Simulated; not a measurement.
# Pb4Cr2O10, a composed functional: a self-consistent calculation at fixed positions

Program: an electronic-structure code (development build), plane waves with its own PAW datasets. The cell matches entry 9000199 of the Crystallography Open Database, at 1.023 times its volume per atom.

## Input

Lengths are in Å, energies in eV and positions fractional. Keys for the starting density, mixing and convergence are left out.

```yaml
crystal:
  lattice:
    - [0.0, 5.717411, 0.0]
    - [7.052817, -2.858706, 0.0]
    - [3.063767, 0.0, -6.504943]
  atoms:
    - { symbol: Pb, position: [0.4794, 0.9588, 0.7672] }
    - { symbol: Pb, position: [0.5206, 0.0412, 0.2328] }
    - { symbol: Pb, position: [0.8569, 0.7138, 0.613] }
    - { symbol: Pb, position: [0.1431, 0.2862, 0.387] }
    - { symbol: Cr, position: [0.1693, 0.3386, 0.8407] }
    - { symbol: Cr, position: [0.8307, 0.6614, 0.1593] }
    - { symbol: O, position: [0.093, 0.186, 0.1016] }
    - { symbol: O, position: [0.907, 0.814, 0.8984] }
    - { symbol: O, position: [0.2989, 0.5978, 0.7995] }
    - { symbol: O, position: [0.7011, 0.4022, 0.2005] }
    - { symbol: O, position: [0.3793, 0.2896, 0.7338] }
    - { symbol: O, position: [0.0897, 0.7104, 0.2662] }
    - { symbol: O, position: [0.6207, 0.7104, 0.2662] }
    - { symbol: O, position: [0.9103, 0.2896, 0.7338] }
    - { symbol: O, position: [0.7413, 0.0, 0.5] }
    - { symbol: O, position: [0.2587, 0.0, 0.5] }
kpoints:
  mp_grid: { grid: [4, 3, 3], shift: [0.0, 0.0, 0.5] }
magnetization:
  spin_polarized: false
scf:
  occupations: { method: fermi_dirac }
  lower_state_search: "off"
hamiltonian:
  pseudopotentials: { kind: paw }
  xc: { exchange: { b88: 0.36, slater: 0.64 }, correlation: pbesol }
basis:
  ecutwfc: 420
```

## Result

- Free energy: -58955.2371 eV per cell, -3684.7023 eV per atom (its zero depends on the PAW datasets)
- Energy extrapolated to zero smearing: -58955.2368 eV per cell
- Valence electrons: 144
- k-points at the start of the run: 19
- Spin: not polarised

Electrons near each atom are the smooth valence density's integral over a sphere (radii in Å: Pb 1.40, Cr 1.40, O 0.95). The spheres may overlap, only waves up to 11 Å⁻¹ are summed, and the values aren't ionic charges.

| Atom | Electrons |
|---|---|
| Pb 1 | 11.89 |
| Pb 2 | 11.89 |
| Pb 3 | 11.83 |
| Pb 4 | 11.83 |
| Cr 5 | 16.26 |
| Cr 6 | 16.26 |
| O 7 | 5.58 |
| O 8 | 5.58 |
| O 9 | 5.58 |
| O 10 | 5.58 |
| O 11 | 5.61 |
| O 12 | 5.61 |
| O 13 | 5.61 |
| O 14 | 5.61 |
| O 15 | 5.59 |
| O 16 | 5.59 |

Long-wave Fourier components of the smooth valence density, as its integral over the cell times exp(-iG·r), in electrons:

| h k l | d, Å | Re | Im |
|---|---|---|---|
| 0 0 1 | 6.505 | -3.01 | 0.00 |
| 0 1 0 | 6.380 | 5.32 | 0.00 |
| 0 1 1 | 6.012 | -4.27 | 0.00 |
| 1 0 0 | 5.218 | 9.89 | 0.00 |
| 1 -1 0 | 5.218 | 9.89 | 0.00 |
| 1 0 1 | 4.468 | 17.2 | 0.00 |
| 1 -1 -1 | 4.468 | 17.2 | 0.00 |
| 0 1 -1 | 3.814 | -16.8 | 0.00 |
| 1 -1 1 | 3.763 | -14.6 | 0.00 |
| 1 0 -1 | 3.763 | -14.6 | 0.00 |
| 0 1 2 | 3.580 | 25.5 | 0.00 |
| 1 1 1 | 3.565 | -8.79 | 0.00 |
| 1 -2 -1 | 3.565 | -8.79 | 0.00 |
| 0 2 1 | 3.518 | -27.3 | 0.00 |

This state isn't known to be the ground state.
